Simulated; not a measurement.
# Na2N4P2, r2SCAN: a self-consistent calculation at fixed positions

Program: an electronic-structure code (development build), plane waves with its own PAW datasets. The cell is strained, with displaced atoms. It was generated, and needn't be a real material.

## Input

Lengths are in Å, energies in eV and positions fractional. Keys for the starting density, mixing and convergence are left out.

```yaml
crystal:
  lattice:
    - [-2.253096, 2.302004, 3.416961]
    - [2.286931, -2.451563, 3.547674]
    - [2.496965, 2.695431, -3.523558]
  atoms:
    - { symbol: Na, position: [0.491581, 0.496952, 0.995841] }
    - { symbol: Na, position: [0.258336, 0.753482, 0.516619] }
    - { symbol: "N", position: [0.384716, 0.24677, 0.354171] }
    - { symbol: "N", position: [0.768285, 0.123182, 0.127572] }
    - { symbol: "N", position: [0.85408, 0.98332, 0.605532] }
    - { symbol: "N", position: [0.00012, 0.627956, 0.881504] }
    - { symbol: P, position: [0.014667, 0.019155, 0.021722] }
    - { symbol: P, position: [0.757424, 0.230673, 0.488148] }
kpoints:
  mp_grid: { grid: [5, 5, 5], shift: [0.0, 0.5, 0.0] }
magnetization:
  spin_polarized: false
scf:
  occupations: { method: fermi_dirac }
  lower_state_search: "off"
hamiltonian:
  pseudopotentials: { kind: paw }
  xc: r2scan
basis:
  ecutwfc: 500
```

## Result

- Free energy: -6039.6203 eV per cell, -754.9525 eV per atom (its zero depends on the PAW datasets)
- Energy extrapolated to zero smearing: -6039.6203 eV per cell
- Valence electrons: 48
- k-points at the start of the run: 63
- Spin: not polarised

Electrons near each atom are the smooth valence density's integral over a sphere (radii in Å: Na 1.40, N 1.02, P 1.39). The spheres may overlap, only waves up to 11 Å⁻¹ are summed, and the values aren't ionic charges.

| Atom | Electrons |
|---|---|
| Na 1 | 8.53 |
| Na 2 | 8.54 |
| N 3 | 5.56 |
| N 4 | 5.63 |
| N 5 | 5.34 |
| N 6 | 5.33 |
| P 7 | 8.28 |
| P 8 | 7.99 |

Long-wave Fourier components of the smooth valence density, as the integral over the cell of the density times exp(-iG·r), in electrons:

| h k l | d, Å | Re | Im |
|---|---|---|---|
| 0 1 -1 | 4.133 | 0.06 | -0.64 |
| 1 0 0 | 3.966 | -1.06 | -0.79 |
| 0 1 0 | 3.957 | -0.16 | 0.86 |
| 1 0 -1 | 3.909 | -1.01 | 0.26 |
| 0 0 1 | 3.627 | 0.17 | -0.45 |
| 1 1 -1 | 3.480 | 0.04 | 0.05 |
| 1 -1 0 | 3.282 | 0.13 | 0.95 |
| 1 1 -2 | 2.539 | 14.9 | 9.34 |
| 1 -1 1 | 2.487 | 8.36 | -1.27 |
| 1 1 0 | 2.484 | 13.8 | 8.73 |
| 0 2 -1 | 2.434 | 13.9 | -8.07 |
| 1 -1 -1 | 2.383 | 8.16 | 0.60 |
| 2 0 -1 | 2.344 | 12.6 | -6.16 |
| 0 1 -2 | 2.208 | -4.85 | 12.3 |

This state isn't known to be the ground state.
